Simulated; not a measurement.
# BCl, a composed functional: a self-consistent calculation at fixed positions

Program: an electronic-structure code (development build), plane waves with its own PAW datasets. The cell is a known structure type with other elements put in, at an estimated volume. It was generated, and needn't be a real material.

## Input

Lengths are in Å, energies in eV and positions fractional. Keys for the starting density, mixing and convergence are left out.

```yaml
crystal:
  lattice:
    - [3.296425, 0.0, 0.0]
    - [0.0, 3.296425, 0.0]
    - [0.0, 0.0, 3.296425]
  atoms:
    - { symbol: B, position: [0.0, 0.0, 0.0] }
    - { symbol: Cl, position: [0.5, 0.5, 0.5] }
kpoints:
  mp_grid: { grid: [6, 6, 6], shift: [0.5, 0.5, 0.5] }
magnetization:
  spin_polarized: false
scf:
  occupations: { method: fermi_dirac, width: 0.0197 }
  lower_state_search: "off"
hamiltonian:
  pseudopotentials: { kind: paw }
  xc: { exchange: rpw86, correlation: lda }
basis:
  ecutwfc: 420
```

## Result

- Free energy: -1272.5208 eV per cell, -636.2604 eV per atom (its zero depends on the PAW datasets)
- Energy extrapolated to zero smearing: -1272.5208 eV per cell
- Valence electrons: 10
- k-points at the start of the run: 10
- Spin: not polarised

Electrons near each atom are the smooth valence density's integral over a sphere (radii in Å: B 1.15, Cl 1.28). The spheres may overlap, only waves up to 11 Å⁻¹ are summed, and the values aren't ionic charges.

| Atom | Electrons |
|---|---|
| B 1 | 1.89 |
| Cl 2 | 6.15 |

Long-wave Fourier components of the smooth valence density, as its integral over the cell times exp(-iG·r), in electrons:

| h k l | d, Å | Re | Im |
|---|---|---|---|
| 0 0 1 | 3.296 | -2.67 | 0.00 |
| 0 1 0 | 3.296 | -2.67 | 0.00 |
| 1 0 0 | 3.296 | -2.67 | 0.00 |
| 0 1 1 | 2.331 | 2.87 | 0.00 |
| 0 1 -1 | 2.331 | 2.87 | 0.00 |
| 1 0 1 | 2.331 | 2.87 | 0.00 |
| 1 0 -1 | 2.331 | 2.87 | 0.00 |
| 1 1 0 | 2.331 | 2.87 | 0.00 |
| 1 -1 0 | 2.331 | 2.87 | 0.00 |
| 1 1 1 | 1.903 | -0.82 | 0.00 |
| 1 1 -1 | 1.903 | -0.82 | 0.00 |
| 1 -1 1 | 1.903 | -0.82 | 0.00 |
| 1 -1 -1 | 1.903 | -0.82 | 0.00 |
| 0 0 2 | 1.648 | 0.69 | 0.00 |

This state isn't known to be the ground state.
